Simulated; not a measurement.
# ScGaNi2, r2SCAN: a self-consistent calculation at fixed positions

Program: an electronic-structure code (development build), plane waves with its own PAW datasets. The cell matches entry 1523490 of the Crystallography Open Database, at 1.002 times its volume per atom.

## Input

Lengths are in Å, energies in eV and positions fractional. Keys for the starting density, mixing and convergence are left out.

```yaml
crystal:
  lattice:
    - [0.0, 3.014392, 3.014392]
    - [3.014392, 0.0, 3.014392]
    - [3.014392, 3.014392, 0.0]
  atoms:
    - { symbol: Sc, position: [0.5, 0.5, 0.5] }
    - { symbol: Ga, position: [0.0, 0.0, 0.0] }
    - { symbol: Ni, position: [0.25, 0.25, 0.25] }
    - { symbol: Ni, position: [0.75, 0.75, 0.75] }
kpoints:
  mp_grid: { grid: [5, 5, 5], shift: [0.0, 0.0, 0.0] }
magnetization:
  spin_polarized: false
scf:
  occupations: { method: cold, width: 0.017 }
  lower_state_search: "off"
hamiltonian:
  pseudopotentials: { kind: paw }
  xc: r2scan
basis:
  ecutwfc: 500
```

## Result

- Free energy: -17623.6539 eV per cell, -4405.9135 eV per atom (its zero depends on the PAW datasets)
- Energy extrapolated to zero smearing: -17623.6543 eV per cell
- Valence electrons: 60
- k-points at the start of the run: 10
- Spin: not polarised

Electrons near each atom are the smooth valence density's integral over a sphere (radii in Å: Sc 1.40, Ga 1.40, Ni 1.38). The spheres may overlap, only waves up to 11 Å⁻¹ are summed, and the values aren't ionic charges.

| Atom | Electrons |
|---|---|
| Sc 1 | 9.87 |
| Ga 2 | 12.36 |
| Ni 3 | 17.80 |
| Ni 4 | 17.80 |

Long-wave Fourier components of the smooth valence density, as its integral over the cell times exp(-iG·r), in electrons:

| h k l | d, Å | Re | Im |
|---|---|---|---|
| 0 1 0 | 3.481 | 2.71 | 0.00 |
| 1 0 0 | 3.481 | 2.71 | 0.00 |
| 1 1 1 | 3.481 | 2.71 | 0.00 |
| 0 0 1 | 3.481 | 2.71 | 0.00 |
| 0 1 1 | 3.014 | -11.9 | 0.00 |
| 1 0 1 | 3.014 | -11.9 | 0.00 |
| 1 1 0 | 3.014 | -11.9 | 0.00 |
| 0 1 -1 | 2.131 | 33.7 | 0.00 |
| 1 0 -1 | 2.131 | 33.7 | 0.00 |
| 1 1 2 | 2.131 | 33.7 | 0.00 |
| 1 2 1 | 2.131 | 33.7 | 0.00 |
| 1 -1 0 | 2.131 | 33.7 | 0.00 |
| 2 1 1 | 2.131 | 33.7 | 0.00 |
| 0 2 1 | 1.818 | 2.88 | 0.00 |

This state isn't known to be the ground state.
